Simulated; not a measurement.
# F6CdSn, r2SCAN: a self-consistent calculation at fixed positions

Program: an electronic-structure code (development build), plane waves with its own PAW datasets. The cell is a slab in vacuum. It was generated, and needn't be a real material.

## Input

Lengths are in Å, energies in eV and positions fractional. Keys for the starting density, mixing and convergence are left out.

```yaml
crystal:
  lattice:
    - [5.970941, 0.0, 0.0]
    - [-2.756063, 4.812389, 0.0]
    - [0.0, 0.0, 11.566173]
  atoms:
    - { symbol: F, position: [0.048604, 0.668693, 0.273318] }
    - { symbol: F, position: [0.158515, 0.153412, 0.114668] }
    - { symbol: F, position: [0.994636, 0.182986, 0.345872] }
    - { symbol: F, position: [0.70048, 0.599212, 0.036885] }
    - { symbol: F, position: [0.595639, 0.176612, 0.169879] }
    - { symbol: F, position: [0.515654, 0.525487, 0.330097] }
    - { symbol: Cd, position: [0.369382, 0.641244, 0.139808] }
    - { symbol: Sn, position: [0.745592, 0.302245, 0.349134] }
kpoints:
  mp_grid: { grid: [4, 4, 1], shift: [0.0, 0.0, 0.0] }
magnetization:
  spin_polarized: false
scf:
  occupations: { method: fermi_dirac }
  lower_state_search: "off"
hamiltonian:
  pseudopotentials: { kind: paw }
  xc: r2scan
basis:
  ecutwfc: 500
```

## Result

- Free energy: -19159.6097 eV per cell, -2394.9512 eV per atom (its zero depends on the PAW datasets)
- Energy extrapolated to zero smearing: -19159.4708 eV per cell
- Valence electrons: 76
- k-points at the start of the run: 10
- Spin: not polarised

Electrons near each atom are the smooth valence density's integral over a sphere (radii in Å: F 0.96, Cd 1.40, Sn 1.40). The spheres may overlap, only waves up to 11 Å⁻¹ are summed, and the values aren't ionic charges.

| Atom | Electrons |
|---|---|
| F 1 | 6.66 |
| F 2 | 6.51 |
| F 3 | 6.69 |
| F 4 | 6.50 |
| F 5 | 6.60 |
| F 6 | 6.61 |
| Cd 7 | 18.19 |
| Sn 8 | 12.09 |

Long-wave Fourier components of the smooth valence density, as its integral over the cell times exp(-iG·r), in electrons:

| h k l | d, Å | Re | Im |
|---|---|---|---|
| 0 0 1 | 11.566 | 11.8 | -56.4 |
| 0 0 2 | 5.783 | -16.0 | -7.69 |
| 1 0 0 | 5.181 | -9.30 | 1.90 |
| 1 -1 0 | 4.965 | -1.73 | 7.43 |
| 0 1 0 | 4.812 | -19.4 | -3.80 |
| 1 0 1 | 4.729 | -11.1 | -4.28 |
| 1 0 -1 | 4.729 | -9.31 | -16.0 |
| 1 -1 1 | 4.562 | 14.2 | 10.0 |
| 1 -1 -1 | 4.562 | 1.01 | -1.99 |
| 0 1 1 | 4.443 | -7.67 | 25.7 |
| 0 1 -1 | 4.443 | 0.74 | -0.82 |
| 1 0 2 | 3.859 | -20.7 | 17.1 |
| 1 0 -2 | 3.859 | 18.6 | -10.9 |
| 0 0 3 | 3.855 | 5.54 | -14.3 |

This state isn't known to be the ground state.
